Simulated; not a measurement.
# O4Ni4, PBE +U: a self-consistent calculation at fixed positions

Program: an electronic-structure code (development build), plane waves with its own PAW datasets. The cell is a known structure type with other elements put in, at an estimated volume. It was generated, and needn't be a real material.

## Input

Lengths are in Å, energies in eV and positions fractional. Keys for the starting density, mixing and convergence are left out.

```yaml
crystal:
  lattice:
    - [2.87697, 0.0, 0.0]
    - [0.0, 2.87697, 0.0]
    - [0.0, 0.0, 10.117026]
  atoms:
    - { symbol: O, position: [0.0, 0.0, 0.125] }
    - { symbol: O, position: [0.0, 0.0, 0.625] }
    - { symbol: O, position: [0.0, 0.0, 0.375] }
    - { symbol: O, position: [0.0, 0.0, 0.875] }
    - { symbol: Ni, position: [0.5, 0.0, 0.0], spin: 2.0 }
    - { symbol: Ni, position: [0.5, 0.0, 0.5], spin: 2.0 }
    - { symbol: Ni, position: [0.0, 0.5, 0.25], spin: 2.0 }
    - { symbol: Ni, position: [0.0, 0.5, 0.75], spin: 2.0 }
kpoints:
  mp_grid: { grid: [6, 6, 2], shift: [0.5, 0.5, 0.5] }
magnetization:
  spin_polarized: true
scf:
  occupations: { method: fermi_dirac }
hamiltonian:
  pseudopotentials: { kind: paw }
  xc: pbe
  hubbard:
    projectors: all-electron-ortho-atomic
    sites: [{ species: Ni, l: d, u_eff: 5.1 }]
basis:
  ecutwfc: 420
```

## Result

- Free energy: -25618.2277 eV per cell, -3202.2785 eV per atom (its zero depends on the PAW datasets)
- Energy extrapolated to zero smearing: -25618.2276 eV per cell
- Valence electrons: 96
- k-points at the start of the run: 36 (the crystal's symmetry wasn't imposed)
- Spin: collinear, with every site's spin moment under 0.01 μB

Electrons near each atom are the smooth valence density's integral over a sphere (radii in Å: O 0.95, Ni 1.38). The spheres may overlap, only waves up to 11 Å⁻¹ are summed, and the values aren't ionic charges.

| Atom | Electrons |
|---|---|
| O 1 | 5.73 |
| O 2 | 5.73 |
| O 3 | 5.73 |
| O 4 | 5.73 |
| Ni 5 | 18.24 |
| Ni 6 | 18.24 |
| Ni 7 | 18.24 |
| Ni 8 | 18.24 |

Long-wave Fourier components of the smooth valence density, as its integral over the cell times exp(-iG·r), in electrons:

| h k l | d, Å | Re | Im |
|---|---|---|---|
| 0 1 0 | 2.877 | 17.1 | 0.00 |
| 1 0 0 | 2.877 | 17.1 | 0.00 |
| 0 0 4 | 2.529 | 33.9 | 0.00 |
| 0 1 2 | 2.501 | 49.1 | 0.00 |
| 0 1 -2 | 2.501 | 49.1 | 0.00 |
| 1 0 2 | 2.501 | -49.1 | 0.00 |
| 1 0 -2 | 2.501 | -49.1 | 0.00 |
| 1 1 0 | 2.034 | -30.3 | 0.00 |
| 1 -1 0 | 2.034 | -30.3 | 0.00 |
| 0 1 4 | 1.900 | -11.3 | 0.00 |
| 0 1 -4 | 1.900 | -11.3 | 0.00 |
| 1 0 4 | 1.900 | -11.3 | 0.00 |
| 1 0 -4 | 1.900 | -11.3 | 0.00 |
| 1 1 4 | 1.585 | -41.6 | 0.00 |

This state isn't known to be the ground state.
